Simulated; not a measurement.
# Lu2Fe4, a composed functional: a self-consistent calculation at fixed positions

Program: an electronic-structure code (development build), plane waves with its own PAW datasets. The cell is a known structure type with other elements put in, at an estimated volume. It was generated, and needn't be a real material.

## Input

Lengths are in Å, energies in eV and positions fractional. Keys for the starting density, mixing and convergence are left out.

```yaml
crystal:
  lattice:
    - [0.0, 3.568873, 3.568873]
    - [3.568873, 0.0, 3.568873]
    - [3.568873, 3.568873, 0.0]
  atoms:
    - { symbol: Lu, position: [0.0, 0.0, 0.0] }
    - { symbol: Lu, position: [0.25, 0.25, 0.25] }
    - { symbol: Fe, position: [0.625, 0.625, 0.625] }
    - { symbol: Fe, position: [0.125, 0.625, 0.625] }
    - { symbol: Fe, position: [0.625, 0.625, 0.125] }
    - { symbol: Fe, position: [0.625, 0.125, 0.625] }
kpoints:
  mp_grid: { grid: [3, 3, 3], shift: [0, 0, 0] }
magnetization:
  spin_polarized: false
scf:
  occupations: { method: cold, width: 0.0222 }
hamiltonian:
  pseudopotentials: { kind: paw }
  xc: { exchange: pbesol, correlation: pbesol, exx: { coeff: 0.234 } }
basis:
  ecutwfc: 420
```

## Result

The hybrid ran on the mesh above. Its free energy and density were then corrected to a 5×5×5 mesh, by adding the change that a PBEsol run showed between the two meshes.

- Free energy: -47099.3218 eV per cell, -7849.8870 eV per atom (its zero depends on the PAW datasets)
- Valence electrons: 114
- k-points at the start of the run: 4
- Spin: not polarised

Electrons near each atom are the smooth valence density's integral over a sphere (radii in Å: Lu 1.40, Fe 1.40). The spheres may overlap, only waves up to 11 Å⁻¹ are summed, and the values aren't ionic charges.

| Atom | Electrons |
|---|---|
| Lu 1 | 23.07 |
| Lu 2 | 23.07 |
| Fe 3 | 15.91 |
| Fe 4 | 15.91 |
| Fe 5 | 15.91 |
| Fe 6 | 15.91 |

Long-wave Fourier components of the smooth valence density, as its integral over the cell times exp(-iG·r), in electrons:

| h k l | d, Å | Re | Im |
|---|---|---|---|
| 0 0 1 | 4.121 | 1.24 | -1.24 |
| 0 1 0 | 4.121 | 1.24 | -1.24 |
| 1 0 0 | 4.121 | 1.24 | -1.24 |
| 1 1 1 | 4.121 | 1.24 | 1.24 |
| 0 1 -1 | 2.524 | 30.6 | 0.00 |
| 1 0 -1 | 2.524 | 30.6 | 0.00 |
| 1 1 2 | 2.524 | 30.6 | 0.00 |
| 1 2 1 | 2.524 | 30.6 | 0.00 |
| 1 -1 0 | 2.524 | 30.6 | 0.00 |
| 2 1 1 | 2.524 | 30.6 | 0.00 |
| 0 1 2 | 2.152 | 26.2 | 26.2 |
| 0 2 1 | 2.152 | 26.2 | 26.2 |
| 1 0 2 | 2.152 | 26.2 | 26.2 |
| 1 1 -1 | 2.152 | 26.2 | -26.2 |

This state isn't known to be the ground state.
